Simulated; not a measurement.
# Na4Ag2As2, a composed functional: a self-consistent calculation at fixed positions

Program: an electronic-structure code (development build), plane waves with its own PAW datasets. The cell is strained, with displaced atoms. It was generated, and needn't be a real material.

## Input

Lengths are in Å, energies in eV and positions fractional. Keys for the starting density, mixing and convergence are left out.

```yaml
crystal:
  lattice:
    - [4.395517, 3.67367, 0.013275]
    - [4.379872, -3.654985, 0.027506]
    - [-0.025934, 0.010809, -5.605976]
  atoms:
    - { symbol: Na, position: [0.68944, 0.955727, 0.723303] }
    - { symbol: Na, position: [0.311012, 0.041248, 0.220438] }
    - { symbol: Na, position: [0.958655, 0.678638, 0.28276] }
    - { symbol: Na, position: [0.035329, 0.317595, 0.782921] }
    - { symbol: Ag, position: [0.510505, 0.508765, 0.004316] }
    - { symbol: Ag, position: [0.496433, 0.493532, 0.491066] }
    - { symbol: As, position: [0.218486, 0.787073, 0.748316] }
    - { symbol: As, position: [0.783289, 0.207739, 0.242222] }
kpoints:
  mp_grid: { grid: [3, 3, 3], shift: [0.0, 0.0, 0.0] }
magnetization:
  spin_polarized: false
scf:
  occupations: { method: methfessel_paxton, width: 0.0212 }
  lower_state_search: "off"
hamiltonian:
  pseudopotentials: { kind: paw }
  xc:
    exchange: { pbe: { weight: 1.0, kappa: 0.452, mu: 0.2314 } }
    correlation: lda
basis:
  ecutwfc: 420
```

## Result

- Free energy: -31048.0800 eV per cell, -3881.0100 eV per atom (its zero depends on the PAW datasets)
- Energy extrapolated to zero smearing: -31048.0800 eV per cell
- Valence electrons: 104
- k-points at the start of the run: 14
- Spin: not polarised

Electrons near each atom are the smooth valence density's integral over a sphere (radii in Å: Na 1.40, Ag 1.40, As 1.40). The spheres may overlap, only waves up to 11 Å⁻¹ are summed, and the values aren't ionic charges.

| Atom | Electrons |
|---|---|
| Na 1 | 8.27 |
| Na 2 | 8.28 |
| Na 3 | 8.28 |
| Na 4 | 8.27 |
| Ag 5 | 18.20 |
| Ag 6 | 18.20 |
| As 7 | 14.13 |
| As 8 | 14.16 |

Long-wave Fourier components of the smooth valence density, as the integral over the cell of the density times exp(-iG·r), in electrons:

| h k l | d, Å | Re | Im |
|---|---|---|---|
| 1 0 0 | 5.637 | -18.5 | 1.00 |
| 0 1 0 | 5.613 | -18.2 | 0.42 |
| 0 0 1 | 5.606 | 0.68 | -1.35 |
| 1 1 0 | 4.388 | 37.0 | -1.01 |
| 0 1 -1 | 3.984 | 14.2 | -3.67 |
| 1 0 -1 | 3.981 | -13.2 | -2.28 |
| 1 0 1 | 3.969 | 13.4 | 0.10 |
| 0 1 1 | 3.949 | -13.5 | -1.65 |
| 1 -1 0 | 3.664 | 3.59 | 0.04 |
| 1 1 -1 | 3.471 | -0.34 | -5.82 |
| 1 1 1 | 3.440 | 1.07 | -7.59 |
| 1 -1 1 | 3.073 | -17.3 | -0.50 |
| 1 -1 -1 | 3.062 | 16.5 | 1.95 |
| 2 0 0 | 2.818 | 8.46 | -0.39 |

This state isn't known to be the ground state.
